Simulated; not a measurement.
# BePtLiHf, PBE: a self-consistent calculation at fixed positions

Program: an electronic-structure code (development build), plane waves with its own PAW datasets. The cell is a known structure type with other elements put in, then strained and with its atoms displaced. It was generated, and needn't be a real material.

## Input

Lengths are in Å, energies in eV and positions fractional. Keys for the starting density, mixing and convergence are left out.

```yaml
crystal:
  lattice:
    - [-0.065746, 2.912048, 2.928321]
    - [2.952732, -0.155544, 3.018119]
    - [2.945182, 2.994296, -0.147994]
  atoms:
    - { symbol: Be, position: [0.448524, 0.490074, 0.515352] }
    - { symbol: Pt, position: [0.204419, 0.248084, 0.288685] }
    - { symbol: Li, position: [0.735534, 0.704644, 0.798386] }
    - { symbol: Hf, position: [0.9908, 0.016835, 0.944089] }
kpoints:
  mp_grid: { grid: [5, 5, 5], shift: [0.5, 0.0, 0.0] }
magnetization:
  spin_polarized: false
scf:
  occupations: { method: methfessel_paxton, width: 0.0466 }
  lower_state_search: "off"
hamiltonian:
  pseudopotentials: { kind: paw }
  xc: pbe
basis:
  ecutwfc: 420
```

## Result

- Free energy: -28542.6190 eV per cell, -7135.6547 eV per atom (its zero depends on the PAW datasets)
- Energy extrapolated to zero smearing: -28542.6189 eV per cell
- Valence electrons: 49
- k-points at the start of the run: 63
- Spin: not polarised

Electrons near each atom are the smooth valence density's integral over a sphere (radii in Å: Be 1.31, Pt 1.40, Li 1.40, Hf 1.40). The spheres may overlap, only waves up to 11 Å⁻¹ are summed, and the values aren't ionic charges.

| Atom | Electrons |
|---|---|
| Be 1 | 1.91 |
| Pt 2 | 17.38 |
| Li 3 | 3.34 |
| Hf 4 | 24.38 |

Long-wave Fourier components of the smooth valence density, as its integral over the cell times exp(-iG·r), in electrons:

| h k l | d, Å | Re | Im |
|---|---|---|---|
| 0 1 0 | 3.580 | 17.9 | -12.6 |
| 0 0 1 | 3.568 | 14.8 | -3.41 |
| 1 0 0 | 3.445 | 21.4 | -8.82 |
| 1 1 1 | 3.345 | 16.5 | 15.2 |
| 1 1 0 | 3.040 | 5.82 | -4.56 |
| 1 0 1 | 3.023 | 3.86 | 7.05 |
| 0 1 1 | 2.981 | 5.02 | 6.69 |
| 0 1 -1 | 2.233 | 21.0 | -3.20 |
| 1 0 -1 | 2.151 | 20.2 | 0.42 |
| 1 -1 0 | 2.150 | 21.4 | 3.79 |
| 1 2 1 | 2.107 | 21.0 | 3.58 |
| 1 1 2 | 2.096 | 18.4 | 6.18 |
| 2 1 1 | 2.064 | 19.6 | 6.98 |
| 1 1 -1 | 1.876 | 12.3 | -7.96 |

This state isn't known to be the ground state.
